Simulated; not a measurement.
# Si2ErCu2, PBE +U: a self-consistent calculation at fixed positions

Program: an electronic-structure code (development build), plane waves with its own PAW datasets. The cell is a known structure type with other elements put in, at an estimated volume. It was generated, and needn't be a real material.

## Input

Lengths are in Å, energies in eV and positions fractional. Keys for the starting density, mixing and convergence are left out.

```yaml
crystal:
  lattice:
    - [0.0, 3.86011526, 0.0]
    - [3.86011526, 0.0, 0.0]
    - [1.93005763, 1.93005763, -5.25782598]
  atoms:
    - { symbol: Si, position: [0.3861, 0.3861, 0.2278] }
    - { symbol: Si, position: [0.6139, 0.6139, 0.7722] }
    - { symbol: Er, position: [0.0, 0.0, 0.0], spin: 3.0 }
    - { symbol: Cu, position: [0.75, 0.25, 0.5], spin: 1.0 }
    - { symbol: Cu, position: [0.25, 0.75, 0.5], spin: 1.0 }
kpoints:
  mp_grid: { grid: [5, 5, 4], shift: [0.0, 0.0, 0.5] }
magnetization:
  spin_polarized: true
scf:
  occupations: { method: fermi_dirac, width: 0.0261 }
hamiltonian:
  pseudopotentials: { kind: paw }
  xc: pbe
  hubbard:
    projectors: all-electron-ortho-atomic
    sites:
      - { species: Cu, l: d, u_eff: 6.55 }
      - { species: Er, l: f, u_eff: 5.55 }
basis:
  ecutwfc: 420
```

## Result

- Free energy: -26609.6127 eV per cell, -5321.9225 eV per atom (its zero depends on the PAW datasets)
- Energy extrapolated to zero smearing: -26609.6116 eV per cell
- Valence electrons: 68
- k-points at the start of the run: 50 (the crystal's symmetry wasn't imposed)
- Spin: collinear
- Total spin moment of the cell: about 3.0 μB

Electrons near each atom are the smooth valence density's integral over a sphere (radii in Å: Si 1.40, Er 1.40, Cu 1.40). The spheres may overlap, only waves up to 11 Å⁻¹ are summed, and the values aren't ionic charges. The spin moments are the program's own, from other spheres that don't overlap.

| Atom | Electrons | Spin moment, μB |
|---|---|---|
| Si 1 | 3.60 | -0.01 |
| Si 2 | 3.60 | -0.01 |
| Er 3 | 19.84 | 3.01 |
| Cu 4 | 18.94 | 0.00 |
| Cu 5 | 18.94 | 0.00 |

Long-wave Fourier components of the smooth valence density, as its integral over the cell times exp(-iG·r), in electrons:

| h k l | d, Å | Re | Im |
|---|---|---|---|
| 0 0 1 | 5.258 | -15.2 | 0.00 |
| 0 1 0 | 3.624 | 13.5 | 0.00 |
| 0 1 1 | 3.624 | 13.5 | 0.00 |
| 1 0 0 | 3.624 | 13.5 | 0.00 |
| 1 0 1 | 3.624 | 13.5 | 0.00 |
| 1 1 1 | 2.729 | -13.0 | 0.00 |
| 1 -1 0 | 2.729 | -13.0 | 0.00 |
| 0 0 2 | 2.629 | 39.0 | 0.00 |
| 0 1 2 | 2.595 | 13.6 | 0.00 |
| 0 1 -1 | 2.595 | 13.6 | 0.00 |
| 1 0 2 | 2.595 | 13.6 | 0.00 |
| 1 0 -1 | 2.595 | 13.6 | 0.00 |
| 1 1 0 | 2.422 | 38.4 | 0.00 |
| 1 1 2 | 2.422 | 38.3 | 0.00 |

This state isn't known to be the ground state. An open f shell has many self-consistent states, and a run often ends in a higher one.
